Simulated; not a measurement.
# Re2I6, PBE: a self-consistent calculation at fixed positions

Program: an electronic-structure code (development build), plane waves with its own PAW datasets. The cell is a known structure type with other elements put in, then strained and with its atoms displaced. It was generated, and needn't be a real material.

## Input

Lengths are in Å, energies in eV and positions fractional. Keys for the starting density, mixing and convergence are left out.

```yaml
crystal:
  lattice:
    - [3.554331, 6.055243, -0.203867]
    - [-3.810338, 6.203049, -0.229352]
    - [0.109071, -4.319052, 6.873192]
  atoms:
    - { symbol: Re, position: [0.184389, 0.157653, 0.515349] }
    - { symbol: Re, position: [0.825727, 0.81066, 0.454968] }
    - { symbol: I, position: [0.421156, 0.097804, 0.252641] }
    - { symbol: I, position: [0.755276, 0.429444, 0.26936] }
    - { symbol: I, position: [0.080649, 0.721204, 0.221221] }
    - { symbol: I, position: [0.557747, 0.935023, 0.763386] }
    - { symbol: I, position: [0.261592, 0.584694, 0.755637] }
    - { symbol: I, position: [0.93895, 0.230498, 0.781497] }
kpoints:
  mp_grid: { grid: [3, 3, 3], shift: [0.5, 0.0, 0.5] }
magnetization:
  spin_polarized: false
scf:
  occupations: { method: fermi_dirac }
  lower_state_search: "off"
hamiltonian:
  pseudopotentials: { kind: paw }
  xc: pbe
basis:
  ecutwfc: 420
```

## Result

- Free energy: -66808.7822 eV per cell, -8351.0978 eV per atom (its zero depends on the PAW datasets)
- Energy extrapolated to zero smearing: -66808.5680 eV per cell
- Valence electrons: 132
- k-points at the start of the run: 14
- Spin: not polarised

Electrons near each atom are the smooth valence density's integral over a sphere (radii in Å: Re 1.40, I 1.40). The spheres may overlap, only waves up to 11 Å⁻¹ are summed, and the values aren't ionic charges.

| Atom | Electrons |
|---|---|
| Re 1 | 13.07 |
| Re 2 | 13.17 |
| I 3 | 14.99 |
| I 4 | 15.07 |
| I 5 | 15.00 |
| I 6 | 15.02 |
| I 7 | 14.99 |
| I 8 | 14.99 |

Long-wave Fourier components of the smooth valence density, as its integral over the cell times exp(-iG·r), in electrons:

| h k l | d, Å | Re | Im |
|---|---|---|---|
| 0 0 1 | 6.716 | -20.2 | -2.28 |
| 0 1 0 | 6.048 | 10.3 | -0.43 |
| 1 1 -1 | 5.968 | 8.68 | -3.19 |
| 1 0 0 | 5.871 | 9.95 | -3.69 |
| 0 1 -1 | 5.518 | -13.8 | -4.82 |
| 1 0 -1 | 5.353 | -14.8 | 1.46 |
| 1 1 0 | 5.072 | -17.2 | -0.27 |
| 1 1 -2 | 4.028 | -12.3 | -0.47 |
| 0 1 1 | 3.887 | -3.42 | 5.22 |
| 1 0 1 | 3.850 | 2.11 | -3.22 |
| 1 -1 0 | 3.680 | -15.3 | -2.59 |
| 1 2 -1 | 3.629 | -18.3 | 0.29 |
| 2 1 -1 | 3.506 | -11.6 | -1.20 |
| 0 1 -2 | 3.478 | 6.41 | -0.38 |

This state isn't known to be the ground state.
